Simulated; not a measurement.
# ZnF6Sn, r2SCAN: a self-consistent calculation at fixed positions

Program: an electronic-structure code (development build), plane waves with its own PAW datasets. The cell is disordered. It was generated, and needn't be a real material.

## Input

Lengths are in Å, energies in eV and positions fractional. Keys for the starting density, mixing and convergence are left out.

```yaml
crystal:
  lattice:
    - [5.11797, 0.049477, 0.871808]
    - [-0.786801, 4.471344, 0.339114]
    - [-0.317994, 0.61093, 5.372879]
  atoms:
    - { symbol: Zn, position: [0.309415, 0.865398, 0.975437] }
    - { symbol: F, position: [0.075649, 0.388178, 0.325521] }
    - { symbol: F, position: [0.939522, 0.147066, 0.793621] }
    - { symbol: F, position: [0.884924, 0.583568, 0.83891] }
    - { symbol: F, position: [0.433411, 0.436725, 0.75245] }
    - { symbol: F, position: [0.386538, 0.178067, 0.473801] }
    - { symbol: F, position: [0.226647, 0.714766, 0.522175] }
    - { symbol: Sn, position: [0.761926, 0.833426, 0.354977] }
kpoints:
  mp_grid: { grid: [4, 4, 4], shift: [0.0, 0.0, 0.5] }
magnetization:
  spin_polarized: false
scf:
  occupations: { method: fermi_dirac, width: 0.0254 }
  lower_state_search: "off"
hamiltonian:
  pseudopotentials: { kind: paw }
  xc: r2scan
basis:
  ecutwfc: 500
```

## Result

- Free energy: -14210.3481 eV per cell, -1776.2935 eV per atom (its zero depends on the PAW datasets)
- Energy extrapolated to zero smearing: -14210.3409 eV per cell
- Valence electrons: 68
- k-points at the start of the run: 32
- Spin: not polarised

Electrons near each atom are the smooth valence density's integral over a sphere (radii in Å: Zn 1.40, F 0.96, Sn 1.40). The spheres may overlap, only waves up to 11 Å⁻¹ are summed, and the values aren't ionic charges.

| Atom | Electrons |
|---|---|
| Zn 1 | 10.31 |
| F 2 | 6.56 |
| F 3 | 6.50 |
| F 4 | 6.51 |
| F 5 | 6.54 |
| F 6 | 6.51 |
| F 7 | 6.51 |
| Sn 8 | 11.62 |

Long-wave Fourier components of the smooth valence density, as the integral over the cell of the density times exp(-iG·r), in electrons:

| h k l | d, Å | Re | Im |
|---|---|---|---|
| 0 0 1 | 5.258 | -7.21 | 5.24 |
| 1 0 0 | 5.082 | 4.01 | -8.03 |
| 0 1 0 | 4.397 | 0.52 | 8.00 |
| 1 0 1 | 3.947 | 4.80 | -1.77 |
| 0 1 1 | 3.799 | 6.62 | -2.40 |
| 1 -1 0 | 3.655 | -1.20 | 1.31 |
| 1 0 -1 | 3.418 | -1.76 | 0.97 |
| 1 -1 -1 | 3.114 | -13.9 | -3.17 |
| 1 1 0 | 3.071 | -5.14 | 0.18 |
| 0 1 -1 | 3.065 | -2.02 | 8.39 |
| 1 1 1 | 2.976 | 11.9 | 1.13 |
| 1 -1 1 | 2.900 | -1.46 | -4.19 |
| 0 0 2 | 2.629 | 0.60 | 21.0 |
| 2 0 0 | 2.541 | -6.13 | 17.4 |

This state isn't known to be the ground state.
